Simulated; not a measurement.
# B2IrCo2, PBE0: a self-consistent calculation at fixed positions

Program: an electronic-structure code (development build), plane waves with its own PAW datasets. The cell is a known structure type with other elements put in, then strained and with its atoms displaced. It was generated, and needn't be a real material.

## Input

Lengths are in Å, energies in eV and positions fractional. Keys for the starting density, mixing and convergence are left out.

```yaml
crystal:
  lattice:
    - [-0.051651, 3.231641, -0.084923]
    - [3.352246, -0.051651, -0.036562]
    - [1.697539, 1.699724, -4.346492]
  atoms:
    - { symbol: B, position: [0.383117, 0.37303, 0.243859] }
    - { symbol: B, position: [0.637052, 0.638311, 0.741199] }
    - { symbol: Ir, position: [0.016304, 0.001081, 0.992718] }
    - { symbol: Co, position: [0.737171, 0.231674, 0.503969] }
    - { symbol: Co, position: [0.241572, 0.74026, 0.50934] }
kpoints:
  mp_grid: { grid: [4, 4, 3], shift: [0, 0, 0] }
magnetization:
  spin_polarized: false
scf:
  occupations: { method: fermi_dirac }
hamiltonian:
  pseudopotentials: { kind: paw }
  xc: pbe0
basis:
  ecutwfc: 420
```

## Result

The hybrid ran on the mesh above. Its free energy and density were then corrected to a 6×6×4 mesh, by adding the change that a PBE run showed between the two meshes.

- Free energy: -22492.9674 eV per cell, -4498.5935 eV per atom (its zero depends on the PAW datasets)
- Valence electrons: 57
- k-points at the start of the run: 26
- Spin: not polarised

Electrons near each atom are the smooth valence density's integral over a sphere (radii in Å: B 1.15, Ir 1.40, Co 1.39). The spheres may overlap, only waves up to 11 Å⁻¹ are summed, and the values aren't ionic charges.

| Atom | Electrons |
|---|---|
| B 1 | 3.08 |
| B 2 | 3.36 |
| Ir 3 | 16.00 |
| Co 4 | 18.11 |
| Co 5 | 18.11 |

Long-wave Fourier components of the smooth valence density, as its integral over the cell times exp(-iG·r), in electrons:

| h k l | d, Å | Re | Im |
|---|---|---|---|
| 0 0 1 | 4.280 | -16.3 | 1.82 |
| 0 1 1 | 3.145 | 7.13 | 0.32 |
| 0 1 0 | 3.096 | 9.08 | 0.07 |
| 1 0 1 | 3.073 | 8.99 | -0.53 |
| 1 0 0 | 2.969 | 7.65 | -0.91 |
| 1 -1 0 | 2.363 | -12.9 | -0.29 |
| 1 1 1 | 2.288 | -12.7 | -2.97 |
| 0 1 2 | 2.198 | 8.96 | 0.62 |
| 1 0 2 | 2.196 | 6.74 | -0.04 |
| 0 1 -1 | 2.148 | 7.26 | -0.45 |
| 0 0 2 | 2.140 | 25.3 | -1.24 |
| 1 -1 1 | 2.088 | 25.7 | -1.54 |
| 1 0 -1 | 2.084 | 6.90 | -1.02 |
| 1 1 2 | 2.064 | 25.5 | 1.33 |

This state isn't known to be the ground state.
